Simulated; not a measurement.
# O4IPrBi2, PBE: a self-consistent calculation at fixed positions

Program: an electronic-structure code (development build), plane waves with its own PAW datasets. The cell is strained, with displaced atoms. It was generated, and needn't be a real material.

## Input

Lengths are in Å, energies in eV and positions fractional. Keys for the starting density, mixing and convergence are left out.

```yaml
crystal:
  lattice:
    - [3.857491, -0.077596, 0.011131]
    - [-0.077596, 3.873472, 0.038127]
    - [0.026975, 0.092402, 9.467652]
  atoms:
    - { symbol: O, position: [0.490427, 0.050999, 0.845775] }
    - { symbol: O, position: [0.048835, 0.469926, 0.842558] }
    - { symbol: O, position: [0.533995, 0.033431, 0.154406] }
    - { symbol: O, position: [0.999997, 0.532028, 0.138464] }
    - { symbol: I, position: [0.015505, 0.970938, 0.493007] }
    - { symbol: Pr, position: [0.019888, 0.997373, 0.013802] }
    - { symbol: Bi, position: [0.46362, 0.489358, 0.741773] }
    - { symbol: Bi, position: [0.518028, 0.504287, 0.253728] }
kpoints:
  mp_grid: { grid: [5, 5, 2], shift: [0.5, 0.0, 0.0] }
magnetization:
  spin_polarized: false
scf:
  occupations: { method: fermi_dirac }
  lower_state_search: "off"
hamiltonian:
  pseudopotentials: { kind: paw }
  xc: pbe
basis:
  ecutwfc: 420
```

## Result

- Free energy: -41512.0244 eV per cell, -5189.0031 eV per atom (its zero depends on the PAW datasets)
- Energy extrapolated to zero smearing: -41511.7947 eV per cell
- Valence electrons: 84
- k-points at the start of the run: 26
- Spin: not polarised

Electrons near each atom are the smooth valence density's integral over a sphere (radii in Å: O 0.95, I 1.40, Pr 1.40, Bi 1.40). The spheres may overlap, only waves up to 11 Å⁻¹ are summed, and the values aren't ionic charges.

| Atom | Electrons |
|---|---|
| O 1 | 5.77 |
| O 2 | 5.83 |
| O 3 | 5.79 |
| O 4 | 5.79 |
| I 5 | 15.14 |
| Pr 6 | 10.62 |
| Bi 7 | 13.30 |
| Bi 8 | 12.90 |

Long-wave Fourier components of the smooth valence density, as the integral over the cell of the density times exp(-iG·r), in electrons:

| h k l | d, Å | Re | Im |
|---|---|---|---|
| 0 0 1 | 9.466 | 8.22 | -1.26 |
| 0 0 2 | 4.733 | -6.78 | -1.27 |
| 0 1 0 | 3.871 | -0.07 | -0.62 |
| 1 0 0 | 3.855 | 0.33 | -3.97 |
| 0 1 1 | 3.608 | -1.07 | -4.98 |
| 1 0 1 | 3.578 | 1.75 | -0.94 |
| 1 0 -1 | 3.562 | -8.82 | 0.77 |
| 0 1 -1 | 3.558 | -6.90 | -1.75 |
| 0 0 3 | 3.155 | -20.4 | -4.45 |
| 0 1 2 | 3.026 | 32.7 | 3.77 |
| 1 0 2 | 2.998 | 33.9 | -0.75 |
| 1 0 -2 | 2.980 | 29.3 | -0.37 |
| 0 1 -2 | 2.968 | 28.2 | 2.60 |
| 1 -1 0 | 2.788 | 12.1 | -3.17 |

This state isn't known to be the ground state. Spin polarisation was switched off, and a magnetic state may lie much lower.
